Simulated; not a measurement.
# KRh2P2, PBE: a self-consistent calculation at fixed positions

Program: an electronic-structure code (development build), plane waves with its own PAW datasets. The cell is disordered. It was generated, and needn't be a real material.

## Input

Lengths are in Å, energies in eV and positions fractional. Keys for the starting density, mixing and convergence are left out.

```yaml
crystal:
  lattice:
    - [4.457309, -1.52372, 0.370633]
    - [1.180336, 4.892591, 0.166033]
    - [-0.688975, 1.245044, 4.213122]
  atoms:
    - { symbol: K, position: [0.752249, 0.82193, 0.890869] }
    - { symbol: Rh, position: [0.833807, 0.409342, 0.526616] }
    - { symbol: Rh, position: [0.313299, 0.697341, 0.351831] }
    - { symbol: P, position: [0.530847, 0.25392, 0.083293] }
    - { symbol: P, position: [0.056643, 0.260306, 0.129502] }
kpoints:
  mp_grid: { grid: [4, 4, 4], shift: [0.5, 0.5, 0.0] }
magnetization:
  spin_polarized: false
scf:
  occupations: { method: fermi_dirac }
  lower_state_search: "off"
hamiltonian:
  pseudopotentials: { kind: paw }
  xc: pbe
basis:
  ecutwfc: 420
```

## Result

- Free energy: -15852.8096 eV per cell, -3170.5619 eV per atom (its zero depends on the PAW datasets)
- Energy extrapolated to zero smearing: -15852.7307 eV per cell
- Valence electrons: 53
- k-points at the start of the run: 32
- Spin: not polarised

Electrons near each atom are the smooth valence density's integral over a sphere (radii in Å: K 1.40, Rh 1.40, P 1.39). The spheres may overlap, only waves up to 11 Å⁻¹ are summed, and the values aren't ionic charges.

| Atom | Electrons |
|---|---|
| K 1 | 8.06 |
| Rh 2 | 16.16 |
| Rh 3 | 15.93 |
| P 4 | 4.48 |
| P 5 | 4.54 |

Long-wave Fourier components of the smooth valence density, as its integral over the cell times exp(-iG·r), in electrons:

| h k l | d, Å | Re | Im |
|---|---|---|---|
| 0 1 0 | 4.847 | -13.7 | 5.31 |
| 1 0 0 | 4.657 | 1.55 | 5.50 |
| 0 0 1 | 4.241 | -11.5 | -8.01 |
| 0 1 1 | 3.697 | 18.7 | 3.19 |
| 1 -1 0 | 3.443 | -14.0 | 4.86 |
| 1 0 -1 | 3.388 | 10.7 | -3.66 |
| 1 1 0 | 3.279 | 6.72 | -9.58 |
| 1 -1 -1 | 3.156 | 12.8 | -5.89 |
| 1 0 1 | 2.932 | -15.7 | 4.36 |
| 0 1 -1 | 2.850 | 7.87 | -2.00 |
| 1 1 1 | 2.690 | -9.87 | 1.77 |
| 1 1 -1 | 2.508 | -8.35 | 20.2 |
| 0 2 0 | 2.424 | -7.52 | 5.71 |
| 0 2 1 | 2.385 | -9.97 | 3.46 |

This state isn't known to be the ground state.
